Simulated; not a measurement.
# V2O4, PBE: a self-consistent calculation at fixed positions

Program: an electronic-structure code (development build), plane waves with its own PAW datasets. The cell is a known structure type with other elements put in, at an estimated volume. It was generated, and needn't be a real material.

## Input

Lengths are in Å, energies in eV and positions fractional. Keys for the starting density, mixing and convergence are left out.

```yaml
crystal:
  lattice:
    - [4.61867551, 0.0, 0.0]
    - [0.0, 4.61867551, 0.0]
    - [0.0, 0.0, 3.03609409]
  atoms:
    - { symbol: V, position: [0.0, 0.0, 0.0], spin: 1.0 }
    - { symbol: V, position: [0.5, 0.5, 0.5], spin: 1.0 }
    - { symbol: O, position: [0.304, 0.304, 0.0] }
    - { symbol: O, position: [0.696, 0.696, 0.0] }
    - { symbol: O, position: [0.804, 0.196, 0.5] }
    - { symbol: O, position: [0.196, 0.804, 0.5] }
kpoints:
  mp_grid: { grid: [4, 4, 6], shift: [0.0, 0.0, 0.5] }
magnetization:
  spin_polarized: true
scf:
  occupations: { method: fermi_dirac, width: 0.0338 }
hamiltonian:
  pseudopotentials: { kind: paw }
  xc: pbe
basis:
  ecutwfc: 420
```

## Result

- Free energy: -8098.3434 eV per cell, -1349.7239 eV per atom (its zero depends on the PAW datasets)
- Energy extrapolated to zero smearing: -8098.3337 eV per cell
- Valence electrons: 50
- k-points at the start of the run: 18
- Spin: collinear
- Total spin moment of the cell: about 2.0 μB

Electrons near each atom are the smooth valence density's integral over a sphere (radii in Å: V 1.40, O 0.95). The spheres may overlap, only waves up to 11 Å⁻¹ are summed, and the values aren't ionic charges. The spin moments are the program's own, from other spheres that don't overlap.

| Atom | Electrons | Spin moment, μB |
|---|---|---|
| V 1 | 12.81 | 0.90 |
| V 2 | 12.81 | 0.90 |
| O 3 | 5.68 | -0.07 |
| O 4 | 5.68 | -0.07 |
| O 5 | 5.68 | -0.07 |
| O 6 | 5.68 | -0.07 |

Long-wave Fourier components of the smooth valence density, as its integral over the cell times exp(-iG·r), in electrons:

| h k l | d, Å | Re | Im |
|---|---|---|---|
| 1 1 0 | 3.266 | 19.2 | 0.00 |
| 1 -1 0 | 3.266 | 19.2 | 0.00 |
| 0 1 1 | 2.537 | 9.11 | 0.00 |
| 0 1 -1 | 2.537 | 9.11 | 0.00 |
| 1 0 1 | 2.537 | 9.11 | 0.00 |
| 1 0 -1 | 2.537 | 9.11 | 0.00 |
| 0 2 0 | 2.309 | 2.08 | 0.00 |
| 2 0 0 | 2.309 | 2.08 | 0.00 |
| 1 1 1 | 2.224 | -12.2 | 0.00 |
| 1 1 -1 | 2.224 | -12.2 | 0.00 |
| 1 -1 1 | 2.224 | 12.2 | 0.00 |
| 1 -1 -1 | 2.224 | 12.2 | 0.00 |
| 1 2 0 | 2.066 | 7.45 | 0.00 |
| 1 -2 0 | 2.066 | -7.45 | 0.00 |

This state isn't known to be the ground state.
